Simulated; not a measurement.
# V2Ge2Pd2, PBE: a self-consistent calculation at fixed positions

Program: an electronic-structure code (development build), plane waves with its own PAW datasets. The cell is a known structure type with other elements put in, then strained and with its atoms displaced. It was generated, and needn't be a real material.

## Input

Lengths are in Å, energies in eV and positions fractional. Keys for the starting density, mixing and convergence are left out.

```yaml
crystal:
  lattice:
    - [3.680384, 0.00052, 0.000331]
    - [0.00052, 3.681019, 0.005631]
    - [0.000626, 0.010643, 6.964144]
  atoms:
    - { symbol: V, position: [0.743915, 0.251045, 0.00221] }
    - { symbol: V, position: [0.254289, 0.748072, 0.008329] }
    - { symbol: Ge, position: [0.260818, 0.238339, 0.247841] }
    - { symbol: Ge, position: [0.74321, 0.770243, 0.757441] }
    - { symbol: Pd, position: [0.246097, 0.236777, 0.666595] }
    - { symbol: Pd, position: [0.755564, 0.760802, 0.354516] }
kpoints:
  mp_grid: { grid: [5, 5, 3], shift: [0.5, 0.5, 0.5] }
magnetization:
  spin_polarized: false
scf:
  occupations: { method: fermi_dirac }
  lower_state_search: "off"
hamiltonian:
  pseudopotentials: { kind: paw }
  xc: pbe
basis:
  ecutwfc: 420
```

## Result

- Free energy: -28361.4738 eV per cell, -4726.9123 eV per atom (its zero depends on the PAW datasets)
- Energy extrapolated to zero smearing: -28361.3600 eV per cell
- Valence electrons: 90
- k-points at the start of the run: 38
- Spin: not polarised

Electrons near each atom are the smooth valence density's integral over a sphere (radii in Å: V 1.40, Ge 1.40, Pd 1.40). The spheres may overlap, only waves up to 11 Å⁻¹ are summed, and the values aren't ionic charges.

| Atom | Electrons |
|---|---|
| V 1 | 12.53 |
| V 2 | 12.52 |
| Ge 3 | 13.27 |
| Ge 4 | 13.28 |
| Pd 5 | 17.22 |
| Pd 6 | 17.18 |

Long-wave Fourier components of the smooth valence density, as its integral over the cell times exp(-iG·r), in electrons:

| h k l | d, Å | Re | Im |
|---|---|---|---|
| 0 0 1 | 6.964 | 6.10 | 0.42 |
| 0 1 0 | 3.681 | 4.01 | -0.04 |
| 1 0 0 | 3.680 | -1.03 | 0.01 |
| 0 0 2 | 3.482 | -12.1 | 0.77 |
| 0 1 1 | 3.259 | -0.38 | -0.28 |
| 1 0 1 | 3.254 | -1.02 | -0.83 |
| 1 0 -1 | 3.254 | -1.06 | -1.22 |
| 0 1 -1 | 3.250 | -1.85 | -1.83 |
| 1 1 0 | 2.603 | -23.2 | 0.78 |
| 1 -1 0 | 2.602 | 23.1 | -0.06 |
| 0 1 2 | 2.534 | -21.2 | 2.51 |
| 1 0 2 | 2.530 | -19.7 | 2.64 |
| 1 0 -2 | 2.529 | 20.2 | 2.36 |
| 0 1 -2 | 2.526 | 16.2 | 2.43 |

This state isn't known to be the ground state.
